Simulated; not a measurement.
# CHf, PBE: a self-consistent calculation at fixed positions

Program: an electronic-structure code (development build), plane waves with its own PAW datasets. The cell is a known structure type with other elements put in, at an estimated volume. It was generated, and needn't be a real material.

## Input

Lengths are in Å, energies in eV and positions fractional. Keys for the starting density, mixing and convergence are left out.

```yaml
crystal:
  lattice:
    - [0.0, 2.412929, 2.412929]
    - [2.412929, 0.0, 2.412929]
    - [2.412929, 2.412929, 0.0]
  atoms:
    - { symbol: C, position: [0.0, 0.0, 0.0] }
    - { symbol: Hf, position: [0.5, 0.5, 0.5] }
kpoints:
  mp_grid: { grid: [6, 6, 6], shift: [0.0, 0.0, 0.0] }
magnetization:
  spin_polarized: false
scf:
  occupations: { method: fermi_dirac }
  lower_state_search: "off"
hamiltonian:
  pseudopotentials: { kind: paw }
  xc: pbe
basis:
  ecutwfc: 420
```

## Result

- Free energy: -15973.9295 eV per cell, -7986.9647 eV per atom (its zero depends on the PAW datasets)
- Energy extrapolated to zero smearing: -15973.9229 eV per cell
- Valence electrons: 30
- k-points at the start of the run: 16
- Spin: not polarised

Electrons near each atom are the smooth valence density's integral over a sphere (radii in Å: C 1.06, Hf 1.40). The spheres may overlap, only waves up to 11 Å⁻¹ are summed, and the values aren't ionic charges.

| Atom | Electrons |
|---|---|
| C 1 | 3.75 |
| Hf 2 | 23.98 |

Long-wave Fourier components of the smooth valence density, as its integral over the cell times exp(-iG·r), in electrons:

| h k l | d, Å | Re | Im |
|---|---|---|---|
| 0 0 1 | 2.786 | -14.3 | 0.00 |
| 0 1 0 | 2.786 | -14.3 | 0.00 |
| 1 0 0 | 2.786 | -14.3 | 0.00 |
| 1 1 1 | 2.786 | -14.3 | 0.00 |
| 0 1 1 | 2.413 | 16.5 | 0.00 |
| 1 0 1 | 2.413 | 16.5 | 0.00 |
| 1 1 0 | 2.413 | 16.5 | 0.00 |
| 0 1 -1 | 1.706 | 10.5 | 0.00 |
| 1 0 -1 | 1.706 | 10.5 | 0.00 |
| 1 1 2 | 1.706 | 10.5 | 0.00 |
| 1 2 1 | 1.706 | 10.5 | 0.00 |
| 1 -1 0 | 1.706 | 10.5 | 0.00 |
| 2 1 1 | 1.706 | 10.5 | 0.00 |
| 0 1 2 | 1.455 | -7.06 | 0.00 |

This state isn't known to be the ground state.
